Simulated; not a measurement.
# Hf6F8, r2SCAN: a self-consistent calculation at fixed positions

Program: an electronic-structure code (development build), plane waves with its own PAW datasets. The cell is a known structure type with other elements put in, at an estimated volume. It was generated, and needn't be a real material.

## Input

Lengths are in Å, energies in eV and positions fractional. Keys for the starting density, mixing and convergence are left out.

```yaml
crystal:
  lattice:
    - [-3.420296, 3.420296, 3.420296]
    - [3.420296, -3.420296, 3.420296]
    - [3.420296, 3.420296, -3.420296]
  atoms:
    - { symbol: Hf, position: [0.25, 0.625, 0.375] }
    - { symbol: Hf, position: [0.375, 0.25, 0.625] }
    - { symbol: Hf, position: [0.75, 0.875, 0.125] }
    - { symbol: Hf, position: [0.125, 0.75, 0.875] }
    - { symbol: Hf, position: [0.625, 0.375, 0.25] }
    - { symbol: Hf, position: [0.875, 0.125, 0.75] }
    - { symbol: F, position: [0.126, 0.126, 0.126] }
    - { symbol: F, position: [0.874, 0.5, 0.0] }
    - { symbol: F, position: [0.5, 0.0, 0.374] }
    - { symbol: F, position: [0.0, 0.874, 0.5] }
    - { symbol: F, position: [0.374, 0.5, 0.0] }
    - { symbol: F, position: [0.626, 0.626, 0.626] }
    - { symbol: F, position: [0.0, 0.374, 0.5] }
    - { symbol: F, position: [0.5, 0.0, 0.874] }
kpoints:
  mp_grid: { grid: [4, 4, 4], shift: [0.0, 0.0, 0.0] }
magnetization:
  spin_polarized: false
scf:
  occupations: { method: cold, width: 0.0995 }
  lower_state_search: "off"
hamiltonian:
  pseudopotentials: { kind: paw }
  xc: r2scan
basis:
  ecutwfc: 500
```

## Result

- Free energy: -100867.3285 eV per cell, -7204.8092 eV per atom (its zero depends on the PAW datasets)
- Energy extrapolated to zero smearing: -100867.3304 eV per cell
- Valence electrons: 212
- k-points at the start of the run: 8
- Spin: not polarised

Electrons near each atom are the smooth valence density's integral over a sphere (radii in Å: Hf 1.40, F 0.96). The spheres may overlap, only waves up to 11 Å⁻¹ are summed, and the values aren't ionic charges.

| Atom | Electrons |
|---|---|
| Hf 1 | 24.27 |
| Hf 2 | 24.27 |
| Hf 3 | 24.27 |
| Hf 4 | 24.27 |
| Hf 5 | 24.27 |
| Hf 6 | 24.27 |
| F 7 | 6.83 |
| F 8 | 6.83 |
| F 9 | 6.83 |
| F 10 | 6.83 |
| F 11 | 6.83 |
| F 12 | 6.83 |
| F 13 | 6.83 |
| F 14 | 6.83 |

Long-wave Fourier components of the smooth valence density, as its integral over the cell times exp(-iG·r), in electrons:

| h k l | d, Å | Re | Im |
|---|---|---|---|
| 2 -1 -1 | 2.793 | -22.9 | 36.6 |
| 0 1 1 | 2.793 | 22.9 | 36.6 |
| 0 1 -2 | 2.793 | 22.9 | 36.6 |
| 0 2 -1 | 2.793 | -22.9 | 36.6 |
| 1 0 1 | 2.793 | 22.9 | 36.6 |
| 1 0 -2 | 2.793 | -22.9 | -36.6 |
| 1 1 0 | 2.793 | 22.9 | 36.6 |
| 1 1 -2 | 2.793 | -22.9 | -36.6 |
| 1 -2 0 | 2.793 | 22.9 | 36.6 |
| 1 -2 1 | 2.793 | -22.9 | -36.6 |
| 2 0 -1 | 2.793 | 22.9 | -36.6 |
| 2 -1 0 | 2.793 | -22.9 | 36.6 |
| 0 0 2 | 2.418 | -10.9 | 0.00 |
| 0 2 0 | 2.418 | -10.9 | 0.00 |

This state isn't known to be the ground state.
